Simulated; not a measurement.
# BiCoO3, a composed functional: a self-consistent calculation at fixed positions

Program: an electronic-structure code (development build), plane waves with its own PAW datasets. The cell is a known structure type with other elements put in, at an estimated volume. It was generated, and needn't be a real material.

## Input

Lengths are in Å, energies in eV and positions fractional. Keys for the starting density, mixing and convergence are left out.

```yaml
crystal:
  lattice:
    - [3.88333001, 0.0, 0.0]
    - [0.0, 3.88333001, 0.0]
    - [0.0, 0.0, 3.96094924]
  atoms:
    - { symbol: Bi, position: [0.0, 0.0, 0.0], spin: 0.0 }
    - { symbol: Co, position: [0.5, 0.5, 0.523], spin: 3.0 }
    - { symbol: O, position: [0.5, 0.5, 0.066], spin: 0.0 }
    - { symbol: O, position: [0.5, 0.0, 0.567], spin: 0.0 }
    - { symbol: O, position: [0.0, 0.5, 0.567], spin: 0.0 }
kpoints:
  mp_grid: { grid: [3, 3, 3], shift: [0, 0, 0] }
magnetization:
  spin_polarized: true
scf:
  occupations: { method: gaussian, width: 0.0123 }
  lower_state_search: full
hamiltonian:
  pseudopotentials: { kind: paw }
  xc: { preset: r2scan0, exx: 0.19 }
basis:
  ecutwfc: 500
```

## Result

The hybrid ran on the mesh above. Its free energy and density were then corrected to a 5×5×5 mesh, by adding the change that an r2SCAN run showed between the two meshes.

- Free energy: -19240.7251 eV per cell, -3848.1450 eV per atom (its zero depends on the PAW datasets)
- Valence electrons: 50
- Spin: collinear
- Total spin moment of the cell: about 2.1 μB

Electrons near each atom are the smooth valence density's integral over a sphere (radii in Å: Bi 1.40, Co 1.39, O 0.95). The spheres may overlap, only waves up to 11 Å⁻¹ are summed, and the values aren't ionic charges. The spin moments are the program's own, from other spheres that don't overlap.

| Atom | Electrons | Spin moment, μB |
|---|---|---|
| Bi 1 | 12.29 | 0.01 |
| Co 2 | 17.45 | 1.98 |
| O 3 | 5.70 | -0.05 |
| O 4 | 5.69 | -0.08 |
| O 5 | 5.69 | -0.08 |

Long-wave Fourier components of the smooth valence density, as its integral over the cell times exp(-iG·r), in electrons:

| h k l | d, Å | Re | Im |
|---|---|---|---|
| 0 0 1 | 3.961 | -8.61 | 4.12 |
| 0 1 0 | 3.883 | -9.21 | 0.00 |
| 1 0 0 | 3.883 | -9.21 | 0.00 |
| 0 1 1 | 2.773 | 15.0 | 0.01 |
| 0 1 -1 | 2.773 | 15.0 | -0.02 |
| 1 0 1 | 2.773 | 15.0 | 0.02 |
| 1 0 -1 | 2.773 | 15.0 | -0.01 |
| 1 1 0 | 2.746 | 14.6 | 0.00 |
| 1 -1 0 | 2.746 | 14.7 | 0.00 |
| 1 1 1 | 2.257 | 4.78 | -2.85 |
| 1 1 -1 | 2.257 | 4.78 | 2.85 |
| 1 -1 1 | 2.257 | 4.77 | -2.84 |
| 1 -1 -1 | 2.257 | 4.74 | 2.84 |
| 0 0 2 | 1.980 | 19.5 | -9.36 |

This state isn't known to be the ground state. A hybrid can settle in a wrong state on a partly filled d or f shell, so these values are doubtful.
